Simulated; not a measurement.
# BaVO3, PBE0: a self-consistent calculation at fixed positions

Program: an electronic-structure code (development build), plane waves with its own PAW datasets. The cell is a known structure type with other elements put in, at an estimated volume. It was generated, and needn't be a real material.

## Input

Lengths are in Å, energies in eV and positions fractional. Keys for the starting density, mixing and convergence are left out.

```yaml
crystal:
  lattice:
    - [3.948797, 0.0, 0.0]
    - [0.0, 3.948797, 0.0]
    - [0.0, 0.0, 3.981007]
  atoms:
    - { symbol: Ba, position: [0.0, 0.0, 0.0], spin: 0.0 }
    - { symbol: V, position: [0.5, 0.5, 0.522], spin: 2.0 }
    - { symbol: O, position: [0.5, 0.5, 0.979], spin: 0.0 }
    - { symbol: O, position: [0.5, 0.0, 0.488], spin: 0.0 }
    - { symbol: O, position: [0.0, 0.5, 0.488], spin: 0.0 }
kpoints:
  mp_grid: { grid: [5, 5, 5], shift: [0, 0, 0] }
magnetization:
  spin_polarized: true
scf:
  occupations: { method: cold, width: 0.2403 }
hamiltonian:
  pseudopotentials: { kind: paw }
  xc: pbe0
basis:
  ecutwfc: 420
```

## Result

- Free energy: -10572.6501 eV per cell, -2114.5300 eV per atom (its zero depends on the PAW datasets)
- Energy extrapolated to zero smearing: -10572.6501 eV per cell
- Valence electrons: 41
- k-points at the start of the run: 18
- Spin: collinear
- Total spin moment of the cell: about 1.0 μB

Electrons near each atom are the smooth valence density's integral over a sphere (radii in Å: Ba 1.40, V 1.40, O 0.95). The spheres may overlap, only waves up to 11 Å⁻¹ are summed, and the values aren't ionic charges. The spin moments are the program's own, from other spheres that don't overlap.

| Atom | Electrons | Spin moment, μB |
|---|---|---|
| Ba 1 | 7.45 | 0.00 |
| V 2 | 13.01 | 0.77 |
| O 3 | 5.75 | -0.04 |
| O 4 | 5.75 | 0.02 |
| O 5 | 5.75 | 0.02 |

Long-wave Fourier components of the smooth valence density, as the integral over the cell of the density times exp(-iG·r), in electrons:

| h k l | d, Å | Re | Im |
|---|---|---|---|
| 0 0 1 | 3.981 | -9.54 | 1.26 |
| 0 1 0 | 3.949 | -9.45 | 0.00 |
| 1 0 0 | 3.949 | -9.45 | 0.00 |
| 0 1 1 | 2.804 | 6.31 | -1.68 |
| 0 1 -1 | 2.804 | 6.40 | 1.68 |
| 1 0 1 | 2.804 | 6.31 | -1.68 |
| 1 0 -1 | 2.804 | 6.40 | 1.68 |
| 1 1 0 | 2.792 | 6.28 | 0.00 |
| 1 -1 0 | 2.792 | 6.31 | 0.00 |
| 1 1 1 | 2.286 | 6.10 | 1.95 |
| 1 1 -1 | 2.286 | 6.02 | -1.96 |
| 1 -1 1 | 2.286 | 6.05 | 1.95 |
| 1 -1 -1 | 2.286 | 6.05 | -1.95 |
| 0 0 2 | 1.990 | 15.3 | 0.18 |

This state isn't known to be the ground state. A hybrid can settle in a wrong state on a partly filled d or f shell, so these values are doubtful.
